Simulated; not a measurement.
# Ge2Be2Ba, HSE06 with spin-orbit coupling: a self-consistent calculation at fixed positions

Program: an electronic-structure code (development build), plane waves with its own PAW datasets. The cell is a known structure type with other elements put in, at an estimated volume. It was generated, and needn't be a real material.

## Input

Lengths are in Å, energies in eV and positions fractional. Keys for the starting density, mixing and convergence are left out.

```yaml
crystal:
  lattice:
    - [0.0, 4.214908, 0.0]
    - [4.214908, 0.0, 0.0]
    - [2.107454, 2.107454, -5.153756]
  atoms:
    - { symbol: Ge, position: [0.38734, 0.38734, 0.22532] }
    - { symbol: Ge, position: [0.61266, 0.61266, 0.77468] }
    - { symbol: Be, position: [0.75, 0.25, 0.5] }
    - { symbol: Be, position: [0.25, 0.75, 0.5] }
    - { symbol: Ba, position: [0.0, 0.0, 0.0] }
kpoints:
  mp_grid: { grid: [3, 3, 2], shift: [0, 0, 0] }
magnetization:
  noncollinear: true
  spin_orbit: true
scf:
  occupations: { method: fermi_dirac, width: 0.0238 }
hamiltonian:
  pseudopotentials: { kind: paw_fr }
  xc: hse06
basis:
  ecutwfc: 420
```

## Result

The hybrid ran on the mesh above. Its free energy and density were then corrected to a 5×5×4 mesh, by adding the change that a PBE run showed between the two meshes.

- Free energy: -14729.2212 eV per cell, -2945.8442 eV per atom (its zero depends on the PAW datasets)
- Valence electrons: 42
- k-points at the start of the run: 8
- Spin: spinor wavefunctions, with every site's spin moment under 0.01 μB

Electrons near each atom are the smooth valence density's integral over a sphere (radii in Å: Ge 1.40, Be 1.31, Ba 1.40). The spheres may overlap, only waves up to 11 Å⁻¹ are summed, and the values aren't ionic charges.

| Atom | Electrons |
|---|---|
| Ge 1 | 13.17 |
| Ge 2 | 13.17 |
| Be 3 | 1.64 |
| Be 4 | 1.64 |
| Ba 5 | 7.54 |

Long-wave Fourier components of the smooth valence density, as its integral over the cell times exp(-iG·r), in electrons:

| h k l | d, Å | Re | Im |
|---|---|---|---|
| 0 0 1 | 5.154 | 7.84 | 0.00 |
| 0 1 0 | 3.901 | -11.7 | 0.00 |
| 0 1 1 | 3.901 | -11.7 | 0.00 |
| 1 0 0 | 3.901 | -11.7 | 0.00 |
| 1 0 1 | 3.901 | -11.7 | 0.00 |
| 1 1 1 | 2.980 | 21.5 | 0.00 |
| 1 -1 0 | 2.980 | 21.5 | 0.00 |
| 0 1 2 | 2.663 | 12.2 | 0.00 |
| 0 1 -1 | 2.663 | 12.2 | 0.00 |
| 1 0 2 | 2.663 | 12.2 | 0.00 |
| 1 0 -1 | 2.663 | 12.2 | 0.00 |
| 1 1 0 | 2.580 | 5.76 | 0.00 |
| 1 1 2 | 2.580 | 5.74 | 0.00 |
| 1 -1 1 | 2.580 | 5.75 | 0.00 |

This state isn't known to be the ground state.
